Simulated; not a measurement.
# Rh6Si2Lu2, r2SCAN: a self-consistent calculation at fixed positions

Program: an electronic-structure code (development build), plane waves with its own PAW datasets. The cell is a slab in vacuum. It was generated, and needn't be a real material.

## Input

Lengths are in Å, energies in eV and positions fractional. Keys for the starting density, mixing and convergence are left out.

```yaml
crystal:
  lattice:
    - [4.280055, 0.0, 0.0]
    - [-0.05715, -4.248839, 0.0]
    - [0.0, 0.0, 23.50044118]
  atoms:
    - { symbol: Rh, position: [0.002656, 0.542529, 0.46287718] }
    - { symbol: Rh, position: [0.998725, 0.472337, 0.63830466] }
    - { symbol: Rh, position: [0.496419, 0.475359, 0.36169534] }
    - { symbol: Rh, position: [0.492178, 0.50632, 0.54034832] }
    - { symbol: Rh, position: [0.519704, 0.008453, 0.45416876] }
    - { symbol: Rh, position: [0.540267, 0.997654, 0.6349741] }
    - { symbol: Si, position: [0.533411, 0.455379, 0.45460895] }
    - { symbol: Si, position: [0.545707, 0.529216, 0.63457124] }
    - { symbol: Lu, position: [0.958013, 0.009934, 0.36423233] }
    - { symbol: Lu, position: [0.982018, 0.973848, 0.54144925] }
kpoints:
  mp_grid: { grid: [4, 4, 1], shift: [0.5, 0.0, 0.0] }
magnetization:
  spin_polarized: false
scf:
  occupations: { method: fermi_dirac }
  lower_state_search: "off"
hamiltonian:
  pseudopotentials: { kind: paw }
  xc: r2scan
efield:
  axis: 3
  dipole_correction: true
  amplitude: 0.069
basis:
  ecutwfc: 500
```

## Result

- Free energy: -69256.2927 eV per cell, -6925.6293 eV per atom (its zero depends on the PAW datasets)
- Energy extrapolated to zero smearing: -69256.2263 eV per cell
- Valence electrons: 160
- k-points at the start of the run: 8
- Spin: not polarised

Electrons near each atom are the smooth valence density's integral over a sphere (radii in Å: Rh 1.40, Si 1.40, Lu 1.40). The spheres may overlap, only waves up to 11 Å⁻¹ are summed, and the values aren't ionic charges.

| Atom | Electrons |
|---|---|
| Rh 1 | 16.77 |
| Rh 2 | 16.56 |
| Rh 3 | 16.32 |
| Rh 4 | 16.76 |
| Rh 5 | 16.84 |
| Rh 6 | 16.61 |
| Si 7 | 6.52 |
| Si 8 | 5.62 |
| Lu 9 | 22.73 |
| Lu 10 | 22.93 |

Long-wave Fourier components of the smooth valence density, as its integral over the cell times exp(-iG·r), in electrons:

| h k l | d, Å | Re | Im |
|---|---|---|---|
| 0 0 1 | 23.500 | -128 | -2.26 |
| 0 0 2 | 11.750 | 55.8 | 2.32 |
| 0 0 3 | 7.833 | 9.83 | 0.51 |
| 0 0 4 | 5.875 | -31.6 | -4.98 |
| 0 0 5 | 4.700 | 9.38 | 8.69 |
| 1 0 0 | 4.280 | 9.06 | 12.7 |
| 0 1 0 | 4.249 | 9.90 | 1.03 |
| 1 0 1 | 4.210 | -6.81 | -11.6 |
| 1 0 -1 | 4.210 | -8.36 | -7.18 |
| 0 1 1 | 4.181 | -10.1 | -7.52 |
| 0 1 -1 | 4.181 | -6.41 | 2.28 |
| 1 0 2 | 4.021 | 3.02 | 3.54 |
| 1 0 -2 | 4.021 | 5.20 | 0.06 |
| 0 1 2 | 3.996 | 6.51 | 11.4 |

This state isn't known to be the ground state.
